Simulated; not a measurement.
# LiNi, a composed functional: a self-consistent calculation at fixed positions

Program: an electronic-structure code (development build), plane waves with its own PAW datasets. The cell is a known structure type with other elements put in, at an estimated volume. It was generated, and needn't be a real material.

## Input

Lengths are in Å, energies in eV and positions fractional. Keys for the starting density, mixing and convergence are left out.

```yaml
crystal:
  lattice:
    - [2.522208, 0.0, 0.0]
    - [0.0, 2.522208, 0.0]
    - [0.0, 0.0, 3.566739]
  atoms:
    - { symbol: Li, position: [0.0, 0.0, 0.0] }
    - { symbol: Ni, position: [0.5, 0.5, 0.5] }
kpoints:
  mp_grid: { grid: [7, 7, 5], shift: [0.5, 0.5, 0.5] }
magnetization:
  spin_polarized: false
scf:
  occupations: { method: cold, width: 0.0297 }
  lower_state_search: "off"
hamiltonian:
  pseudopotentials: { kind: paw }
  xc: { exchange: { rpbe: 0.48, b88: 0.52 }, correlation: pbe }
basis:
  ecutwfc: 420
```

## Result

- Free energy: -6051.4126 eV per cell, -3025.7063 eV per atom (its zero depends on the PAW datasets)
- Energy extrapolated to zero smearing: -6051.4121 eV per cell
- Valence electrons: 21
- k-points at the start of the run: 30
- Spin: not polarised

Electrons near each atom are the smooth valence density's integral over a sphere (radii in Å: Li 1.40, Ni 1.38). The spheres may overlap, only waves up to 11 Å⁻¹ are summed, and the values aren't ionic charges.

| Atom | Electrons |
|---|---|
| Li 1 | 3.25 |
| Ni 2 | 17.58 |

Long-wave Fourier components of the smooth valence density, as its integral over the cell times exp(-iG·r), in electrons:

| h k l | d, Å | Re | Im |
|---|---|---|---|
| 0 0 1 | 3.567 | -12.6 | 0.00 |
| 0 1 0 | 2.522 | -10.7 | 0.00 |
| 1 0 0 | 2.522 | -10.7 | 0.00 |
| 0 1 1 | 2.059 | 12.2 | 0.00 |
| 0 1 -1 | 2.059 | 12.2 | 0.00 |
| 1 0 1 | 2.059 | 12.2 | 0.00 |
| 1 0 -1 | 2.059 | 12.2 | 0.00 |
| 1 1 0 | 1.784 | 10.9 | 0.00 |
| 1 -1 0 | 1.784 | 10.9 | 0.00 |
| 0 0 2 | 1.783 | 10.8 | 0.00 |
| 1 1 1 | 1.595 | -7.15 | 0.00 |
| 1 1 -1 | 1.595 | -7.15 | 0.00 |
| 1 -1 1 | 1.595 | -7.15 | 0.00 |
| 1 -1 -1 | 1.595 | -7.15 | 0.00 |

This state isn't known to be the ground state.
